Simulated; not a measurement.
# H8Na2Ga2, RPBE: a self-consistent calculation at fixed positions

Program: an electronic-structure code (development build), plane waves with its own PAW datasets. The cell is a slab in vacuum. It was generated, and needn't be a real material.

## Input

Lengths are in Å, energies in eV and positions fractional. Keys for the starting density, mixing and convergence are left out.

```yaml
crystal:
  lattice:
    - [4.907306, 0.0, 0.0]
    - [0.516616, -4.75196, 0.0]
    - [0.0, 0.0, 19.696308]
  atoms:
    - { symbol: H, position: [0.192792, 0.172156, 0.034188] }
    - { symbol: H, position: [0.786279, 0.820043, 0.210642] }
    - { symbol: H, position: [0.176017, 0.191934, 0.212005] }
    - { symbol: H, position: [0.810383, 0.791219, 0.032928] }
    - { symbol: H, position: [0.286588, 0.681324, 0.328462] }
    - { symbol: H, position: [0.681103, 0.311262, 0.147597] }
    - { symbol: H, position: [0.674723, 0.313449, 0.275835] }
    - { symbol: H, position: [0.311441, 0.693294, 0.095624] }
    - { symbol: Na, position: [0.650913, 0.337516, 0.032251] }
    - { symbol: Na, position: [0.34643, 0.644138, 0.214786] }
    - { symbol: Ga, position: [0.160042, 0.850676, 0.032051] }
    - { symbol: Ga, position: [0.81329, 0.145517, 0.215097] }
kpoints:
  mp_grid: { grid: [4, 4, 1], shift: [0.0, 0.0, 0.0] }
magnetization:
  spin_polarized: false
scf:
  occupations: { method: fermi_dirac }
  lower_state_search: "off"
hamiltonian:
  pseudopotentials: { kind: paw }
  xc: rpbe
basis:
  ecutwfc: 420
```

## Result

- Free energy: -10680.0183 eV per cell, -890.0015 eV per atom (its zero depends on the PAW datasets)
- Energy extrapolated to zero smearing: -10679.9075 eV per cell
- Valence electrons: 52
- k-points at the start of the run: 10
- Spin: not polarised

Electrons near each atom are the smooth valence density's integral over a sphere (radii in Å: H 0.66, Na 1.40, Ga 1.40). The spheres may overlap, only waves up to 11 Å⁻¹ are summed, and the values aren't ionic charges.

| Atom | Electrons |
|---|---|
| H 1 | 0.69 |
| H 2 | 0.69 |
| H 3 | 0.63 |
| H 4 | 0.63 |
| H 5 | 0.49 |
| H 6 | 0.69 |
| H 7 | 0.68 |
| H 8 | 0.68 |
| Na 9 | 8.17 |
| Na 10 | 8.20 |
| Ga 11 | 12.19 |
| Ga 12 | 12.40 |

Long-wave Fourier components of the smooth valence density, as the integral over the cell of the density times exp(-iG·r), in electrons:

| h k l | d, Å | Re | Im |
|---|---|---|---|
| 0 0 1 | 19.696 | 29.1 | -31.2 |
| 0 0 2 | 9.848 | -1.11 | -19.6 |
| 0 0 3 | 6.565 | 4.65 | 4.28 |
| 0 0 4 | 4.924 | 26.0 | -0.41 |
| 1 0 0 | 4.879 | 1.26 | 0.74 |
| 0 1 0 | 4.752 | 4.41 | -0.31 |
| 1 0 1 | 4.736 | 5.23 | -1.87 |
| 1 0 -1 | 4.736 | -1.63 | -2.27 |
| 0 1 1 | 4.619 | 0.86 | -0.31 |
| 0 1 -1 | 4.619 | 5.92 | 3.81 |
| 1 0 2 | 4.372 | 2.87 | -7.50 |
| 1 0 -2 | 4.372 | 0.93 | -6.34 |
| 0 1 2 | 4.280 | 0.28 | 3.32 |
| 0 1 -2 | 4.280 | 1.65 | 7.44 |

This state isn't known to be the ground state.
